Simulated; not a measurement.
# Cd2Pd2, r2SCAN: a self-consistent calculation at fixed positions

Program: an electronic-structure code (development build), plane waves with its own PAW datasets. The cell is a known structure type with other elements put in, at an estimated volume. It was generated, and needn't be a real material.

## Input

Lengths are in Å, energies in eV and positions fractional. Keys for the starting density, mixing and convergence are left out.

```yaml
crystal:
  lattice:
    - [4.579933, 0.0, 0.0]
    - [0.0, 4.579933, 0.0]
    - [0.0, 0.0, 3.737672]
  atoms:
    - { symbol: Cd, position: [0.0, 0.5, 0.5] }
    - { symbol: Cd, position: [0.5, 0.0, 0.5] }
    - { symbol: Pd, position: [0.0, 0.0, 0.0] }
    - { symbol: Pd, position: [0.5, 0.5, 0.0] }
kpoints:
  mp_grid: { grid: [4, 4, 5], shift: [0.0, 0.0, 0.5] }
magnetization:
  spin_polarized: false
scf:
  occupations: { method: cold, width: 0.061 }
  lower_state_search: "off"
hamiltonian:
  pseudopotentials: { kind: paw }
  xc: r2scan
basis:
  ecutwfc: 500
```

## Result

- Free energy: -30509.2025 eV per cell, -7627.3006 eV per atom (its zero depends on the PAW datasets)
- Energy extrapolated to zero smearing: -30509.2029 eV per cell
- Valence electrons: 76
- k-points at the start of the run: 18
- Spin: not polarised

Electrons near each atom are the smooth valence density's integral over a sphere (radii in Å: Cd 1.40, Pd 1.40). The spheres may overlap, only waves up to 11 Å⁻¹ are summed, and the values aren't ionic charges.

| Atom | Electrons |
|---|---|
| Cd 1 | 18.69 |
| Cd 2 | 18.69 |
| Pd 3 | 17.12 |
| Pd 4 | 17.12 |

Long-wave Fourier components of the smooth valence density, as its integral over the cell times exp(-iG·r), in electrons:

| h k l | d, Å | Re | Im |
|---|---|---|---|
| 0 0 1 | 3.738 | -3.44 | 0.00 |
| 1 1 0 | 3.239 | -3.51 | 0.00 |
| 1 -1 0 | 3.239 | -3.51 | 0.00 |
| 1 1 1 | 2.448 | 42.2 | 0.00 |
| 1 1 -1 | 2.448 | 42.2 | 0.00 |
| 1 -1 1 | 2.448 | 42.2 | 0.00 |
| 1 -1 -1 | 2.448 | 42.2 | 0.00 |
| 0 2 0 | 2.290 | 39.4 | 0.00 |
| 2 0 0 | 2.290 | 39.4 | 0.00 |
| 0 2 1 | 1.953 | -3.65 | 0.00 |
| 0 2 -1 | 1.953 | -3.65 | 0.00 |
| 2 0 1 | 1.953 | -3.65 | 0.00 |
| 2 0 -1 | 1.953 | -3.65 | 0.00 |
| 0 0 2 | 1.869 | 30.3 | 0.00 |

This state isn't known to be the ground state.
